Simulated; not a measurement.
# Ca4Si4Ag4, PBE: a self-consistent calculation at fixed positions

Program: an electronic-structure code (development build), plane waves with its own PAW datasets. The cell is a known structure type with other elements put in, then strained and with its atoms displaced. It was generated, and needn't be a real material.

## Input

Lengths are in Å, energies in eV and positions fractional. Keys for the starting density, mixing and convergence are left out.

```yaml
crystal:
  lattice:
    - [7.623012, -0.049096, -0.088049]
    - [-0.029236, 4.334801, 0.005326]
    - [-0.095873, 0.009738, 8.05348]
  atoms:
    - { symbol: Ca, position: [0.024821, 0.218929, 0.70842] }
    - { symbol: Ca, position: [0.472913, 0.738527, 0.200172] }
    - { symbol: Ca, position: [0.512726, 0.276989, 0.803088] }
    - { symbol: Ca, position: [0.972253, 0.754765, 0.273958] }
    - { symbol: Si, position: [0.256484, 0.250793, 0.41907] }
    - { symbol: Si, position: [0.237041, 0.781677, 0.897509] }
    - { symbol: Si, position: [0.747921, 0.281559, 0.111273] }
    - { symbol: Si, position: [0.767144, 0.789811, 0.601882] }
    - { symbol: Ag, position: [0.142907, 0.257522, 0.072461] }
    - { symbol: Ag, position: [0.352421, 0.725861, 0.578889] }
    - { symbol: Ag, position: [0.621118, 0.218916, 0.432013] }
    - { symbol: Ag, position: [0.857662, 0.680693, 0.933537] }
kpoints:
  mp_grid: { grid: [3, 4, 3], shift: [0.0, 0.5, 0.5] }
magnetization:
  spin_polarized: false
scf:
  occupations: { method: fermi_dirac }
  lower_state_search: "off"
hamiltonian:
  pseudopotentials: { kind: paw }
  xc: pbe
basis:
  ecutwfc: 420
```

## Result

- Free energy: -40175.5671 eV per cell, -3347.9639 eV per atom (its zero depends on the PAW datasets)
- Energy extrapolated to zero smearing: -40175.4250 eV per cell
- Valence electrons: 132
- k-points at the start of the run: 18
- Spin: not polarised

Electrons near each atom are the smooth valence density's integral over a sphere (radii in Å: Ca 1.40, Si 1.40, Ag 1.40). The spheres may overlap, only waves up to 11 Å⁻¹ are summed, and the values aren't ionic charges.

| Atom | Electrons |
|---|---|
| Ca 1 | 8.52 |
| Ca 2 | 8.46 |
| Ca 3 | 8.45 |
| Ca 4 | 8.48 |
| Si 5 | 3.16 |
| Si 6 | 3.18 |
| Si 7 | 3.24 |
| Si 8 | 3.09 |
| Ag 9 | 18.09 |
| Ag 10 | 18.12 |
| Ag 11 | 18.09 |
| Ag 12 | 18.16 |

Long-wave Fourier components of the smooth valence density, as its integral over the cell times exp(-iG·r), in electrons:

| h k l | d, Å | Re | Im |
|---|---|---|---|
| 0 0 1 | 8.052 | 2.07 | 0.46 |
| 1 0 0 | 7.621 | -0.94 | -2.63 |
| 1 0 -1 | 5.601 | 29.1 | 1.33 |
| 1 0 1 | 5.471 | 31.5 | 1.60 |
| 0 1 0 | 4.335 | -6.14 | -1.19 |
| 0 0 2 | 4.026 | 16.2 | -3.45 |
| 0 1 1 | 3.820 | -11.5 | -3.06 |
| 0 1 -1 | 3.813 | -4.77 | 3.39 |
| 2 0 0 | 3.811 | 8.44 | 1.05 |
| 1 -1 0 | 3.789 | -1.01 | -2.42 |
| 1 1 0 | 3.747 | -2.63 | 0.44 |
| 1 0 -2 | 3.595 | 27.9 | 3.20 |
| 1 0 2 | 3.526 | -30.5 | -2.09 |
| 2 0 -1 | 3.476 | 15.4 | 2.91 |

This state isn't known to be the ground state.
